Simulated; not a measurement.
# Ba3Cd2Sb4, a composed functional: a self-consistent calculation at fixed positions

Program: an electronic-structure code (development build), plane waves with its own PAW datasets. The cell is strained, with displaced atoms. It was generated, and needn't be a real material.

## Input

Lengths are in Å, energies in eV and positions fractional. Keys for the starting density, mixing and convergence are left out.

```yaml
crystal:
  lattice:
    - [0.070953, 4.836392, -0.008299]
    - [8.746474, -2.288205, 0.082687]
    - [2.798129, 0.054473, -6.993427]
  atoms:
    - { symbol: Ba, position: [0.132891, 0.275892, 0.415493] }
    - { symbol: Ba, position: [0.849852, 0.717913, 0.590357] }
    - { symbol: Ba, position: [0.990891, 0.996614, 0.993408] }
    - { symbol: Cd, position: [0.322254, 0.671788, 0.962206] }
    - { symbol: Cd, position: [0.664002, 0.335718, 0.029935] }
    - { symbol: Sb, position: [0.225053, 0.422172, 0.806005] }
    - { symbol: Sb, position: [0.779838, 0.587937, 0.177982] }
    - { symbol: Sb, position: [0.521349, 0.995696, 0.681559] }
    - { symbol: Sb, position: [0.526233, 0.999984, 0.323223] }
kpoints:
  mp_grid: { grid: [4, 3, 3], shift: [0.5, 0.5, 0.0] }
magnetization:
  spin_polarized: false
scf:
  occupations: { method: fermi_dirac, width: 0.0131 }
  lower_state_search: "off"
hamiltonian:
  pseudopotentials: { kind: paw }
  xc:
    exchange: { pbe: { weight: 1.0, kappa: 1.277, mu: 0.2255 } }
    correlation: { pbe: { weight: 1.0, beta: 0.0865 } }
basis:
  ecutwfc: 420
```

## Result

- Free energy: -60346.5519 eV per cell, -6705.1724 eV per atom (its zero depends on the PAW datasets)
- Energy extrapolated to zero smearing: -60346.5519 eV per cell
- Valence electrons: 130
- k-points at the start of the run: 18
- Spin: not polarised

Electrons near each atom are the smooth valence density's integral over a sphere (radii in Å: Ba 1.40, Cd 1.40, Sb 1.40). The spheres may overlap, only waves up to 11 Å⁻¹ are summed, and the values aren't ionic charges.

| Atom | Electrons |
|---|---|
| Ba 1 | 7.38 |
| Ba 2 | 7.39 |
| Ba 3 | 7.42 |
| Cd 4 | 18.80 |
| Cd 5 | 18.77 |
| Sb 6 | 13.21 |
| Sb 7 | 13.21 |
| Sb 8 | 13.26 |
| Sb 9 | 13.23 |

Long-wave Fourier components of the smooth valence density, as its integral over the cell times exp(-iG·r), in electrons:

| h k l | d, Å | Re | Im |
|---|---|---|---|
| 0 1 0 | 8.181 | -9.53 | 1.71 |
| 0 0 1 | 7.018 | 29.3 | 2.17 |
| 0 1 1 | 6.652 | -30.7 | 0.50 |
| 1 0 0 | 4.670 | -21.4 | 3.56 |
| 1 -1 0 | 4.604 | -18.8 | 3.26 |
| 0 1 -1 | 4.570 | -24.4 | 1.91 |
| 0 2 1 | 4.272 | -17.8 | 0.99 |
| 1 0 1 | 4.096 | 17.7 | -1.32 |
| 0 2 0 | 4.090 | 12.2 | 0.49 |
| 1 -1 -1 | 4.036 | 15.9 | -3.16 |
| 0 1 2 | 3.756 | -5.37 | 1.35 |
| 1 0 -1 | 3.709 | -25.2 | -0.39 |
| 1 -1 1 | 3.687 | -24.2 | -4.21 |
| 1 1 0 | 3.666 | -6.85 | 3.80 |

This state isn't known to be the ground state.
